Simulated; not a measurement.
# LaAs, a composed functional: a self-consistent calculation at fixed positions

Program: an electronic-structure code (development build), plane waves with its own PAW datasets. The cell is a known structure type with other elements put in, then strained and with its atoms displaced. It was generated, and needn't be a real material.

## Input

Lengths are in Å, energies in eV and positions fractional. Keys for the starting density, mixing and convergence are left out.

```yaml
crystal:
  lattice:
    - [3.915448, 0.081104, -0.072527]
    - [0.081104, 4.055491, 0.097378]
    - [-0.072527, 0.097378, 3.946358]
  atoms:
    - { symbol: La, position: [0.988106, 0.893055, 0.938051] }
    - { symbol: As, position: [0.550385, 0.540751, 0.550009] }
kpoints:
  mp_grid: { grid: [5, 5, 5], shift: [0.5, 0.0, 0.5] }
magnetization:
  spin_polarized: false
scf:
  occupations: { method: fermi_dirac, width: 0.109 }
  lower_state_search: "off"
hamiltonian:
  pseudopotentials: { kind: paw }
  xc: { exchange: { pbe: 0.55, b88: 0.45 }, correlation: vwn5 }
basis:
  ecutwfc: 420
```

## Result

- Free energy: -11227.0607 eV per cell, -5613.5304 eV per atom (its zero depends on the PAW datasets)
- Energy extrapolated to zero smearing: -11227.0581 eV per cell
- Valence electrons: 26
- k-points at the start of the run: 63
- Spin: not polarised

Electrons near each atom are the smooth valence density's integral over a sphere (radii in Å: La 1.40, As 1.40). The spheres may overlap, only waves up to 11 Å⁻¹ are summed, and the values aren't ionic charges.

| Atom | Electrons |
|---|---|
| La 1 | 8.24 |
| As 2 | 14.17 |

Long-wave Fourier components of the smooth valence density, as its integral over the cell times exp(-iG·r), in electrons:

| h k l | d, Å | Re | Im |
|---|---|---|---|
| 0 1 0 | 4.049 | -6.98 | 6.88 |
| 0 0 1 | 3.941 | -5.94 | 5.96 |
| 1 0 0 | 3.911 | -5.53 | 4.17 |
| 0 1 1 | 2.897 | 10.1 | -2.03 |
| 1 1 0 | 2.874 | 11.0 | -2.79 |
| 1 0 -1 | 2.831 | 13.2 | -1.15 |
| 0 1 -1 | 2.756 | 12.9 | 1.53 |
| 1 -1 0 | 2.756 | 12.4 | -2.54 |
| 1 0 1 | 2.724 | 10.6 | -4.05 |
| 1 1 1 | 2.330 | -3.96 | 8.54 |
| 1 -1 -1 | 2.326 | -6.54 | -4.07 |
| 1 1 -1 | 2.314 | -5.65 | 2.90 |
| 1 -1 1 | 2.196 | -5.20 | 2.40 |
| 0 2 0 | 2.025 | 6.52 | -2.08 |

This state isn't known to be the ground state.
